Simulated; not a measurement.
# Ir2Si2Sm, PBE: a self-consistent calculation at fixed positions

Program: an electronic-structure code (development build), plane waves with its own PAW datasets. The cell matches entry 1539471 of the Crystallography Open Database, at 0.984 times its volume per atom.

## Input

Lengths are in Å, energies in eV and positions fractional. Keys for the starting density, mixing and convergence are left out.

```yaml
crystal:
  lattice:
    - [0.0, 4.041558, 0.0]
    - [4.041558, 0.0, 0.0]
    - [2.020779, 2.020779, -4.981571]
  atoms:
    - { symbol: Ir, position: [0.75, 0.25, 0.5] }
    - { symbol: Ir, position: [0.25, 0.75, 0.5] }
    - { symbol: Si, position: [0.375, 0.375, 0.25] }
    - { symbol: Si, position: [0.625, 0.625, 0.75] }
    - { symbol: Sm, position: [0.0, 0.0, 0.0] }
kpoints:
  mp_grid: { grid: [5, 5, 4], shift: [0.0, 0.0, 0.5] }
magnetization:
  spin_polarized: false
scf:
  occupations: { method: fermi_dirac }
  lower_state_search: "off"
hamiltonian:
  pseudopotentials: { kind: paw }
  xc: pbe
basis:
  ecutwfc: 420
```

## Result

- Free energy: -33387.4822 eV per cell, -6677.4964 eV per atom (its zero depends on the PAW datasets)
- Energy extrapolated to zero smearing: -33387.0917 eV per cell
- Valence electrons: 58
- k-points at the start of the run: 30
- Spin: not polarised

Electrons near each atom are the smooth valence density's integral over a sphere (radii in Å: Ir 1.40, Si 1.40, Sm 1.40). The spheres may overlap, only waves up to 11 Å⁻¹ are summed, and the values aren't ionic charges.

| Atom | Electrons |
|---|---|
| Ir 1 | 16.35 |
| Ir 2 | 16.35 |
| Si 3 | 4.15 |
| Si 4 | 4.15 |
| Sm 5 | 13.77 |

Long-wave Fourier components of the smooth valence density, as its integral over the cell times exp(-iG·r), in electrons:

| h k l | d, Å | Re | Im |
|---|---|---|---|
| 0 0 1 | 4.982 | -15.3 | 0.00 |
| 0 1 0 | 3.745 | 7.96 | 0.00 |
| 0 1 1 | 3.745 | 7.96 | 0.00 |
| 1 0 0 | 3.745 | 7.96 | 0.00 |
| 1 0 1 | 3.745 | 7.96 | 0.00 |
| 1 1 1 | 2.858 | -8.91 | 0.00 |
| 1 -1 0 | 2.858 | -8.91 | 0.00 |
| 0 1 2 | 2.566 | 8.18 | 0.00 |
| 0 1 -1 | 2.566 | 8.18 | 0.00 |
| 1 0 2 | 2.566 | 8.18 | 0.00 |
| 1 0 -1 | 2.566 | 8.18 | 0.00 |
| 0 0 2 | 2.491 | 21.8 | 0.00 |
| 1 1 0 | 2.479 | 22.9 | 0.00 |
| 1 1 2 | 2.479 | 22.9 | 0.00 |

This state isn't known to be the ground state.
